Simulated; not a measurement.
# FSb6K2, ωPBEh: a self-consistent calculation at fixed positions

Program: an electronic-structure code (development build), plane waves with its own PAW datasets. The cell is a known structure type with other elements put in, at an estimated volume. It was generated, and needn't be a real material.

## Input

Lengths are in Å, energies in eV and positions fractional. Keys for the starting density, mixing and convergence are left out.

```yaml
crystal:
  lattice:
    - [0.0, 5.09418, 5.09418]
    - [5.09418, 0.0, 5.09418]
    - [5.09418, 5.09418, 0.0]
  atoms:
    - { symbol: F, position: [0.0, 0.0, 0.0] }
    - { symbol: Sb, position: [0.7601, 0.2399, 0.7601] }
    - { symbol: Sb, position: [0.7601, 0.2399, 0.2399] }
    - { symbol: Sb, position: [0.2399, 0.7601, 0.2399] }
    - { symbol: Sb, position: [0.2399, 0.7601, 0.7601] }
    - { symbol: Sb, position: [0.7601, 0.7601, 0.2399] }
    - { symbol: Sb, position: [0.2399, 0.2399, 0.7601] }
    - { symbol: K, position: [0.75, 0.75, 0.75] }
    - { symbol: K, position: [0.25, 0.25, 0.25] }
kpoints:
  mp_grid: { grid: [2, 2, 2], shift: [0, 0, 0] }
magnetization:
  spin_polarized: false
scf:
  occupations: { method: gaussian, width: 0.0328 }
hamiltonian:
  pseudopotentials: { kind: paw }
  xc: wpbeh
basis:
  ecutwfc: 420
```

## Result

The hybrid ran on the mesh above. Its free energy and density were then corrected to a 3×3×3 mesh, by adding the change that a PBE run showed between the two meshes.

- Free energy: -42797.4434 eV per cell, -4755.2715 eV per atom (its zero depends on the PAW datasets)
- Valence electrons: 115
- k-points at the start of the run: 3
- Spin: not polarised

Electrons near each atom are the smooth valence density's integral over a sphere (radii in Å: F 0.96, Sb 1.40, K 1.40). The spheres may overlap, only waves up to 11 Å⁻¹ are summed, and the values aren't ionic charges.

| Atom | Electrons |
|---|---|
| F 1 | 6.77 |
| Sb 2 | 12.85 |
| Sb 3 | 12.85 |
| Sb 4 | 12.85 |
| Sb 5 | 12.85 |
| Sb 6 | 12.85 |
| Sb 7 | 12.85 |
| K 8 | 7.88 |
| K 9 | 7.88 |

Long-wave Fourier components of the smooth valence density, as its integral over the cell times exp(-iG·r), in electrons:

| h k l | d, Å | Re | Im |
|---|---|---|---|
| 0 0 1 | 5.882 | 11.3 | 0.00 |
| 0 1 0 | 5.882 | 11.3 | 0.00 |
| 1 0 0 | 5.882 | 11.3 | 0.00 |
| 1 1 1 | 5.882 | 11.3 | 0.00 |
| 0 1 1 | 5.094 | 16.5 | 0.00 |
| 1 0 1 | 5.094 | 16.5 | 0.00 |
| 1 1 0 | 5.094 | 16.5 | 0.00 |
| 0 1 -1 | 3.602 | -2.54 | 0.00 |
| 1 0 -1 | 3.602 | -2.54 | 0.00 |
| 1 1 2 | 3.602 | -2.54 | 0.00 |
| 1 2 1 | 3.602 | -2.54 | 0.00 |
| 1 -1 0 | 3.602 | -2.54 | 0.00 |
| 2 1 1 | 3.602 | -2.54 | 0.00 |
| 0 1 2 | 3.072 | 4.28 | 0.00 |

This state isn't known to be the ground state.
